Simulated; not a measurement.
# Pb2Ti2O6, r2SCAN +U: a self-consistent calculation at fixed positions

Program: an electronic-structure code (development build), plane waves with its own PAW datasets. The cell matches entry 2107532 of the Crystallography Open Database, at 1.039 times its volume per atom.

## Input

Lengths are in Å, energies in eV and positions fractional. Keys for the starting density, mixing and convergence are left out.

```yaml
crystal:
  lattice:
    - [8.0374086, 0.0, 0.0]
    - [0.0, 4.0187043, 0.0]
    - [0.0, 0.0, 4.0187043]
  atoms:
    - { symbol: Pb, position: [0.0, 0.0, 0.0] }
    - { symbol: Pb, position: [0.5, 0.0, 0.0] }
    - { symbol: Ti, position: [0.25, 0.5, 0.5] }
    - { symbol: Ti, position: [0.75, 0.5, 0.5] }
    - { symbol: O, position: [0.0, 0.5, 0.5] }
    - { symbol: O, position: [0.5, 0.5, 0.5] }
    - { symbol: O, position: [0.25, 0.0, 0.5] }
    - { symbol: O, position: [0.75, 0.0, 0.5] }
    - { symbol: O, position: [0.25, 0.5, 0.0] }
    - { symbol: O, position: [0.75, 0.5, 0.0] }
kpoints:
  mp_grid: { grid: [3, 5, 5], shift: [0.5, 0.5, 0.5] }
magnetization:
  spin_polarized: true
scf:
  occupations: { method: fermi_dirac, width: 0.0586 }
hamiltonian:
  pseudopotentials: { kind: paw }
  xc: r2scan
  hubbard:
    projectors: all-electron-ortho-atomic
    sites: [{ species: Ti, l: d, u_eff: 5.59 }]
basis:
  ecutwfc: 500
```

## Result

- Free energy: -32262.2900 eV per cell, -3226.2290 eV per atom (its zero depends on the PAW datasets)
- Energy extrapolated to zero smearing: -32262.2900 eV per cell
- Valence electrons: 88
- k-points at the start of the run: 12
- Spin: collinear, with every site's spin moment under 0.01 μB

Electrons near each atom are the smooth valence density's integral over a sphere (radii in Å: Pb 1.40, Ti 1.40, O 0.95). The spheres may overlap, only waves up to 11 Å⁻¹ are summed, and the values aren't ionic charges.

| Atom | Electrons |
|---|---|
| Pb 1 | 11.75 |
| Pb 2 | 11.75 |
| Ti 3 | 11.37 |
| Ti 4 | 11.37 |
| O 5 | 5.72 |
| O 6 | 5.72 |
| O 7 | 5.72 |
| O 8 | 5.72 |
| O 9 | 5.72 |
| O 10 | 5.72 |

Long-wave Fourier components of the smooth valence density, as its integral over the cell times exp(-iG·r), in electrons:

| h k l | d, Å | Re | Im |
|---|---|---|---|
| 0 0 1 | 4.019 | -8.50 | 0.00 |
| 0 1 0 | 4.019 | -8.50 | 0.00 |
| 2 0 0 | 4.019 | -8.50 | 0.00 |
| 0 1 1 | 2.842 | 18.7 | 0.00 |
| 0 1 -1 | 2.842 | 18.7 | 0.00 |
| 2 0 1 | 2.842 | 18.7 | 0.00 |
| 2 0 -1 | 2.842 | 18.7 | 0.00 |
| 2 1 0 | 2.842 | 18.7 | 0.00 |
| 2 -1 0 | 2.842 | 18.7 | 0.00 |
| 2 1 1 | 2.320 | 21.8 | 0.00 |
| 2 1 -1 | 2.320 | 21.8 | 0.00 |
| 2 -1 1 | 2.320 | 21.8 | 0.00 |
| 2 -1 -1 | 2.320 | 21.8 | 0.00 |
| 0 0 2 | 2.009 | 36.6 | 0.00 |

This state isn't known to be the ground state.
